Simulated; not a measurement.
# Sm3Pd3Hg3, r2SCAN: a self-consistent calculation at fixed positions

Program: an electronic-structure code (development build), plane waves with its own PAW datasets. The cell matches entry 1527555 of the Crystallography Open Database, at 1.001 times its volume per atom.

## Input

Lengths are in Å, energies in eV and positions fractional. Keys for the starting density, mixing and convergence are left out.

```yaml
crystal:
  lattice:
    - [3.837904, 6.647443, 0.0]
    - [-3.837904, 6.647443, 0.0]
    - [0.0, 0.0, 3.837404]
  atoms:
    - { symbol: Sm, position: [0.6, 0.4, 0.5] }
    - { symbol: Sm, position: [0.4, 0.0, 0.5] }
    - { symbol: Sm, position: [0.0, 0.6, 0.5] }
    - { symbol: Pd, position: [0.0, 0.0, 0.5] }
    - { symbol: Pd, position: [0.3333, 0.3334, 0.0] }
    - { symbol: Pd, position: [0.6667, 0.6666, 0.0] }
    - { symbol: Hg, position: [0.26, 0.74, 0.0] }
    - { symbol: Hg, position: [0.74, 0.0, 0.0] }
    - { symbol: Hg, position: [0.0, 0.26, 0.0] }
kpoints:
  mp_grid: { grid: [3, 3, 5], shift: [0.0, 0.0, 0.0] }
magnetization:
  spin_polarized: false
scf:
  occupations: { method: fermi_dirac }
  lower_state_search: standard
hamiltonian:
  pseudopotentials: { kind: paw }
  xc: r2scan
basis:
  ecutwfc: 500
```

## Result

- Free energy: -87206.7689 eV per cell, -9689.6410 eV per atom (its zero depends on the PAW datasets)
- Energy extrapolated to zero smearing: -87206.5368 eV per cell
- Valence electrons: 162
- k-points at the start of the run: 23 (the crystal's symmetry wasn't imposed)
- Spin: not polarised

Electrons near each atom are the smooth valence density's integral over a sphere (radii in Å: Sm 1.40, Pd 1.40, Hg 1.40). The spheres may overlap, only waves up to 11 Å⁻¹ are summed, and the values aren't ionic charges.

| Atom | Electrons |
|---|---|
| Sm 1 | 13.71 |
| Sm 2 | 13.71 |
| Sm 3 | 13.71 |
| Pd 4 | 17.43 |
| Pd 5 | 17.40 |
| Pd 6 | 17.40 |
| Hg 7 | 18.74 |
| Hg 8 | 18.74 |
| Hg 9 | 18.74 |

Long-wave Fourier components of the smooth valence density, as its integral over the cell times exp(-iG·r), in electrons:

| h k l | d, Å | Re | Im |
|---|---|---|---|
| 0 1 0 | 6.647 | 7.24 | 0.00 |
| 1 0 0 | 6.647 | 7.25 | 0.00 |
| 1 1 0 | 6.647 | 7.25 | 0.00 |
| 1 -1 0 | 3.838 | 10.7 | 8.95 |
| 1 2 0 | 3.838 | 10.7 | 8.95 |
| 2 1 0 | 3.838 | 10.7 | -8.95 |
| 0 0 1 | 3.837 | 26.5 | 0.01 |
| 0 2 0 | 3.324 | 2.08 | 0.00 |
| 2 0 0 | 3.324 | 2.05 | 0.00 |
| 2 2 0 | 3.324 | 2.05 | 0.00 |
| 0 1 1 | 3.323 | -7.58 | 0.00 |
| 0 1 -1 | 3.323 | -7.58 | 0.00 |
| 1 0 1 | 3.323 | -7.57 | 0.00 |
| 1 0 -1 | 3.323 | -7.57 | 0.00 |

This state isn't known to be the ground state.
